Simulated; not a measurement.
# Ga4Pr2, PBE: a self-consistent calculation at fixed positions

Program: an electronic-structure code (development build), plane waves with its own PAW datasets. The cell matches entry 1523114 of the Crystallography Open Database, at 1.048 times its volume per atom.

## Input

Lengths are in Å, energies in eV and positions fractional. Keys for the starting density, mixing and convergence are left out.

```yaml
crystal:
  lattice:
    - [8.69465287, 0.0, 0.0]
    - [-2.17366322, 3.76489642, 0.0]
    - [0.0, 0.0, 4.35342082]
  atoms:
    - { symbol: Ga, position: [0.16665, 0.6667, 0.5] }
    - { symbol: Ga, position: [0.66665, 0.6667, 0.5] }
    - { symbol: Ga, position: [0.3333, 0.3333, 0.5] }
    - { symbol: Ga, position: [0.8333, 0.3333, 0.5] }
    - { symbol: Pr, position: [0.0, 0.0, 0.0], spin: 2.0 }
    - { symbol: Pr, position: [0.5, 0.0, 0.0], spin: -2.0 }
kpoints:
  mp_grid: { grid: [3, 5, 4], shift: [0.5, 0.0, 0.0] }
magnetization:
  spin_polarized: true
scf:
  occupations: { method: gaussian, width: 0.0454 }
hamiltonian:
  pseudopotentials: { kind: paw }
  xc: pbe
basis:
  ecutwfc: 420
```

## Result

- Free energy: -29004.7940 eV per cell, -4834.1323 eV per atom (its zero depends on the PAW datasets)
- Energy extrapolated to zero smearing: -29004.7859 eV per cell
- Valence electrons: 78
- k-points at the start of the run: 31 (the crystal's symmetry wasn't imposed)
- Spin: collinear
- Total spin moment of the cell: about 0.0 μB

Electrons near each atom are the smooth valence density's integral over a sphere (radii in Å: Ga 1.40, Pr 1.40). The spheres may overlap, only waves up to 11 Å⁻¹ are summed, and the values aren't ionic charges. The spin moments are the program's own, from other spheres that don't overlap.

| Atom | Electrons | Spin moment, μB |
|---|---|---|
| Ga 1 | 12.17 | 0.00 |
| Ga 2 | 12.17 | 0.00 |
| Ga 3 | 12.17 | 0.00 |
| Ga 4 | 12.17 | 0.00 |
| Pr 5 | 10.32 | 2.23 |
| Pr 6 | 10.32 | -2.23 |

Long-wave Fourier components of the smooth valence density, as its integral over the cell times exp(-iG·r), in electrons:

| h k l | d, Å | Re | Im |
|---|---|---|---|
| 0 0 1 | 4.353 | -26.1 | 0.00 |
| 0 1 0 | 3.765 | -5.74 | 0.00 |
| 2 -1 0 | 3.765 | -5.75 | -0.01 |
| 2 0 0 | 3.765 | -5.76 | -0.01 |
| 0 1 1 | 2.848 | 28.0 | 0.00 |
| 0 1 -1 | 2.848 | 28.0 | 0.00 |
| 2 -1 1 | 2.848 | 28.0 | 0.01 |
| 2 -1 -1 | 2.848 | 28.0 | 0.01 |
| 2 0 1 | 2.848 | 28.0 | 0.01 |
| 2 0 -1 | 2.848 | 28.0 | 0.01 |
| 0 0 2 | 2.177 | 35.6 | 0.00 |
| 2 -2 0 | 2.174 | 35.6 | 0.01 |
| 2 1 0 | 2.174 | 35.6 | 0.01 |
| 4 -1 0 | 2.174 | 35.6 | 0.02 |

This state isn't known to be the ground state. An open f shell has many self-consistent states, and a run often ends in a higher one.
